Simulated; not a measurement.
# CsK, LDA: a self-consistent calculation at fixed positions

Program: an electronic-structure code (development build), plane waves with its own PAW datasets. The cell is a known structure type with other elements put in, at an estimated volume. It was generated, and needn't be a real material.

## Input

Lengths are in Å, energies in eV and positions fractional. Keys for the starting density, mixing and convergence are left out.

```yaml
crystal:
  lattice:
    - [0.0, 3.376954, 3.376954]
    - [3.376954, 0.0, 3.376954]
    - [3.376954, 3.376954, 0.0]
  atoms:
    - { symbol: Cs, position: [0.0, 0.0, 0.0] }
    - { symbol: K, position: [0.5, 0.5, 0.5] }
kpoints:
  mp_grid: { grid: [5, 5, 5], shift: [0.0, 0.0, 0.0] }
magnetization:
  spin_polarized: false
scf:
  occupations: { method: methfessel_paxton, width: 0.0136 }
  lower_state_search: "off"
hamiltonian:
  pseudopotentials: { kind: paw }
  xc: lda
basis:
  ecutwfc: 420
```

## Result

- Free energy: -6999.7467 eV per cell, -3499.8733 eV per atom (its zero depends on the PAW datasets)
- Energy extrapolated to zero smearing: -6999.7465 eV per cell
- Valence electrons: 18
- k-points at the start of the run: 10
- Spin: not polarised

Electrons near each atom are the smooth valence density's integral over a sphere (radii in Å: Cs 1.40, K 1.40). The spheres may overlap, only waves up to 11 Å⁻¹ are summed, and the values aren't ionic charges.

| Atom | Electrons |
|---|---|
| Cs 1 | 6.72 |
| K 2 | 7.92 |

Long-wave Fourier components of the smooth valence density, as its integral over the cell times exp(-iG·r), in electrons:

| h k l | d, Å | Re | Im |
|---|---|---|---|
| 0 1 0 | 3.899 | -1.59 | 0.00 |
| 1 0 0 | 3.899 | -1.59 | 0.00 |
| 1 1 1 | 3.899 | -1.59 | 0.00 |
| 0 0 1 | 3.899 | -1.59 | 0.00 |
| 0 1 1 | 3.377 | 9.03 | 0.00 |
| 1 0 1 | 3.377 | 9.03 | 0.00 |
| 1 1 0 | 3.377 | 9.03 | 0.00 |
| 1 -1 0 | 2.388 | 5.52 | 0.00 |
| 0 1 -1 | 2.388 | 5.52 | 0.00 |
| 1 0 -1 | 2.388 | 5.52 | 0.00 |
| 1 1 2 | 2.388 | 5.52 | 0.00 |
| 1 2 1 | 2.388 | 5.52 | 0.00 |
| 2 1 1 | 2.388 | 5.52 | 0.00 |
| 1 -1 1 | 2.036 | -2.33 | 0.00 |

This state isn't known to be the ground state.
